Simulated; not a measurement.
# O4Cu2Sr2, PBE: a self-consistent calculation at fixed positions

Program: an electronic-structure code (development build), plane waves with its own PAW datasets. The cell is strained, with displaced atoms. It was generated, and needn't be a real material.

## Input

Lengths are in Å, energies in eV and positions fractional. Keys for the starting density, mixing and convergence are left out.

```yaml
crystal:
  lattice:
    - [3.483055, -0.027806, -0.124182]
    - [1.805045, -7.941802, -0.140087]
    - [0.135029, -0.037127, -3.769265]
  atoms:
    - { symbol: O, position: [0.936549, 0.11325, 0.712251] }
    - { symbol: O, position: [0.100911, 0.871187, 0.235895] }
    - { symbol: O, position: [0.186158, 0.631388, 0.758601] }
    - { symbol: O, position: [0.776723, 0.383112, 0.276378] }
    - { symbol: Cu, position: [0.071718, 0.886553, 0.734091] }
    - { symbol: Cu, position: [0.979896, 0.121155, 0.234183] }
    - { symbol: Sr, position: [0.317453, 0.367169, 0.757717] }
    - { symbol: Sr, position: [0.668883, 0.636224, 0.240966] }
kpoints:
  mp_grid: { grid: [5, 3, 5], shift: [0.5, 0.5, 0.5] }
magnetization:
  spin_polarized: false
scf:
  occupations: { method: fermi_dirac }
  lower_state_search: "off"
hamiltonian:
  pseudopotentials: { kind: paw }
  xc: pbe
basis:
  ecutwfc: 420
```

## Result

- Free energy: -22609.8509 eV per cell, -2826.2314 eV per atom (its zero depends on the PAW datasets)
- Energy extrapolated to zero smearing: -22609.8110 eV per cell
- Valence electrons: 82
- k-points at the start of the run: 38
- Spin: not polarised

Electrons near each atom are the smooth valence density's integral over a sphere (radii in Å: O 0.95, Cu 1.40, Sr 1.40). The spheres may overlap, only waves up to 11 Å⁻¹ are summed, and the values aren't ionic charges.

| Atom | Electrons |
|---|---|
| O 1 | 5.75 |
| O 2 | 5.70 |
| O 3 | 5.72 |
| O 4 | 5.75 |
| Cu 5 | 19.55 |
| Cu 6 | 19.24 |
| Sr 7 | 8.40 |
| Sr 8 | 8.51 |

Long-wave Fourier components of the smooth valence density, as its integral over the cell times exp(-iG·r), in electrons:

| h k l | d, Å | Re | Im |
|---|---|---|---|
| 0 1 0 | 7.926 | 15.4 | 0.28 |
| 0 2 0 | 3.963 | 2.21 | -0.13 |
| 0 0 1 | 3.762 | -0.68 | -0.14 |
| 0 1 1 | 3.423 | -13.1 | 0.70 |
| 1 1 0 | 3.406 | 36.9 | -5.55 |
| 1 0 0 | 3.385 | 34.8 | -5.54 |
| 0 1 -1 | 3.374 | 11.9 | -1.11 |
| 1 2 0 | 2.924 | 15.2 | -2.40 |
| 1 -1 0 | 2.884 | 18.0 | -3.20 |
| 0 2 1 | 2.754 | -19.5 | -0.79 |
| 0 2 -1 | 2.703 | 18.4 | -3.89 |
| 0 3 0 | 2.642 | -9.28 | -0.59 |
| 1 1 1 | 2.623 | -25.4 | 1.13 |
| 1 0 1 | 2.602 | 17.7 | -0.34 |

This state isn't known to be the ground state.
